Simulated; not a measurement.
# Cu4Te6Hf2, a composed functional: a self-consistent calculation at fixed positions

Program: an electronic-structure code (development build), plane waves with its own PAW datasets. The cell is strained, with displaced atoms. It was generated, and needn't be a real material.

## Input

Lengths are in Å, energies in eV and positions fractional. Keys for the starting density, mixing and convergence are left out.

```yaml
crystal:
  lattice:
    - [-0.210557, 4.119412, 0.091754]
    - [10.137892, -2.583969, 0.452054]
    - [0.540755, -0.208759, -6.992629]
  atoms:
    - { symbol: Cu, position: [0.998704, 0.90558, 0.143475] }
    - { symbol: Cu, position: [0.101339, 0.106379, 0.841314] }
    - { symbol: Te, position: [0.396239, 0.851333, 0.334272] }
    - { symbol: Te, position: [0.596093, 0.173586, 0.606778] }
    - { symbol: Te, position: [0.247169, 0.485696, 0.756212] }
    - { symbol: Te, position: [0.811749, 0.509251, 0.267192] }
    - { symbol: Cu, position: [0.338293, 0.576104, 0.416041] }
    - { symbol: Cu, position: [0.710187, 0.426661, 0.542276] }
    - { symbol: Te, position: [0.922682, 0.836027, 0.828103] }
    - { symbol: Te, position: [0.131581, 0.165544, 0.191712] }
    - { symbol: Hf, position: [0.312996, 0.689551, 0.05384] }
    - { symbol: Hf, position: [0.676171, 0.304231, 0.941882] }
kpoints:
  mp_grid: { grid: [5, 2, 3], shift: [0.0, 0.0, 0.0] }
magnetization:
  spin_polarized: false
scf:
  occupations: { method: fermi_dirac }
  lower_state_search: "off"
hamiltonian:
  pseudopotentials: { kind: paw }
  xc: { exchange: { slater: 0.57, b88: 0.43 }, correlation: lyp }
basis:
  ecutwfc: 420
```

## Result

- Free energy: -98547.5712 eV per cell, -8212.2976 eV per atom (its zero depends on the PAW datasets)
- Energy extrapolated to zero smearing: -98547.5448 eV per cell
- Valence electrons: 224
- k-points at the start of the run: 16
- Spin: not polarised

Electrons near each atom are the smooth valence density's integral over a sphere (radii in Å: Cu 1.40, Te 1.40, Hf 1.40). The spheres may overlap, only waves up to 11 Å⁻¹ are summed, and the values aren't ionic charges.

| Atom | Electrons |
|---|---|
| Cu 1 | 19.03 |
| Cu 2 | 18.58 |
| Te 3 | 14.37 |
| Te 4 | 14.23 |
| Te 5 | 14.33 |
| Te 6 | 14.69 |
| Cu 7 | 18.92 |
| Cu 8 | 19.18 |
| Te 9 | 14.25 |
| Te 10 | 14.19 |
| Hf 11 | 24.02 |
| Hf 12 | 23.90 |

Long-wave Fourier components of the smooth valence density, as its integral over the cell times exp(-iG·r), in electrons:

| h k l | d, Å | Re | Im |
|---|---|---|---|
| 0 1 0 | 10.004 | -19.3 | -2.96 |
| 0 0 1 | 7.004 | 25.1 | -6.82 |
| 0 1 1 | 5.802 | 63.0 | 6.30 |
| 0 1 -1 | 5.675 | -7.62 | 5.07 |
| 0 2 0 | 5.002 | -0.69 | 0.32 |
| 0 2 1 | 4.117 | -39.8 | -3.56 |
| 1 -1 0 | 4.097 | -4.26 | -13.8 |
| 0 2 -1 | 4.026 | -38.2 | 7.01 |
| 1 0 0 | 3.938 | 3.68 | -12.5 |
| 1 -2 0 | 3.660 | 70.3 | -8.17 |
| 1 -1 -1 | 3.629 | 8.63 | -8.82 |
| 1 0 -1 | 3.503 | 45.2 | -12.6 |
| 0 0 2 | 3.502 | 2.28 | 9.20 |
| 1 -1 1 | 3.450 | 20.2 | 4.76 |

This state isn't known to be the ground state.
